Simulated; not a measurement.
# F6KYCs2, PBE: a self-consistent calculation at fixed positions

Program: an electronic-structure code (development build), plane waves with its own PAW datasets. The cell is strained, with displaced atoms. It was generated, and needn't be a real material.

## Input

Lengths are in Å, energies in eV and positions fractional. Keys for the starting density, mixing and convergence are left out.

```yaml
crystal:
  lattice:
    - [0.046809, 4.611861, 4.432808]
    - [4.840474, -0.16546, 4.645077]
    - [4.78695, 4.770606, -0.111937]
  atoms:
    - { symbol: F, position: [0.774999, 0.222712, 0.238348] }
    - { symbol: F, position: [0.212786, 0.791358, 0.208746] }
    - { symbol: F, position: [0.221265, 0.769391, 0.790049] }
    - { symbol: F, position: [0.775454, 0.223434, 0.766698] }
    - { symbol: F, position: [0.213817, 0.213728, 0.77623] }
    - { symbol: F, position: [0.766033, 0.775083, 0.21939] }
    - { symbol: K, position: [0.489129, 0.517539, 0.500989] }
    - { symbol: "Y", position: [0.003451, 0.020437, 0.996646] }
    - { symbol: Cs, position: [0.244496, 0.258759, 0.228489] }
    - { symbol: Cs, position: [0.7473, 0.744382, 0.743866] }
kpoints:
  mp_grid: { grid: [4, 3, 3], shift: [0.5, 0.5, 0.0] }
magnetization:
  spin_polarized: false
scf:
  occupations: { method: fermi_dirac }
  lower_state_search: "off"
hamiltonian:
  pseudopotentials: { kind: paw }
  xc: pbe
basis:
  ecutwfc: 420
```

## Result

- Free energy: -21593.8480 eV per cell, -2159.3848 eV per atom (its zero depends on the PAW datasets)
- Energy extrapolated to zero smearing: -21593.8480 eV per cell
- Valence electrons: 80
- k-points at the start of the run: 18
- Spin: not polarised

Electrons near each atom are the smooth valence density's integral over a sphere (radii in Å: F 0.96, K 1.40, Y 1.40, Cs 1.40). The spheres may overlap, only waves up to 11 Å⁻¹ are summed, and the values aren't ionic charges.

| Atom | Electrons |
|---|---|
| F 1 | 6.72 |
| F 2 | 6.74 |
| F 3 | 6.71 |
| F 4 | 6.71 |
| F 5 | 6.81 |
| F 6 | 6.71 |
| K 7 | 7.89 |
| Y 8 | 9.61 |
| Cs 9 | 6.68 |
| Cs 10 | 6.68 |

Long-wave Fourier components of the smooth valence density, as its integral over the cell times exp(-iG·r), in electrons:

| h k l | d, Å | Re | Im |
|---|---|---|---|
| 0 1 0 | 5.615 | 7.83 | -0.17 |
| 0 0 1 | 5.530 | 8.58 | 0.26 |
| 1 1 1 | 5.353 | 7.17 | -0.27 |
| 1 0 0 | 5.281 | 8.08 | -0.31 |
| 0 1 1 | 4.790 | 17.0 | -0.62 |
| 1 0 1 | 4.765 | 17.5 | -2.22 |
| 1 1 0 | 4.586 | 17.3 | -2.39 |
| 0 1 -1 | 3.425 | 9.02 | 0.28 |
| 1 -1 0 | 3.379 | 8.67 | 1.48 |
| 1 1 2 | 3.378 | 8.40 | 1.94 |
| 1 2 1 | 3.348 | 8.17 | -2.74 |
| 1 0 -1 | 3.278 | 8.08 | -2.38 |
| 2 1 1 | 3.196 | 7.87 | -3.35 |
| 1 -1 1 | 2.928 | -1.30 | -1.20 |

This state isn't known to be the ground state.
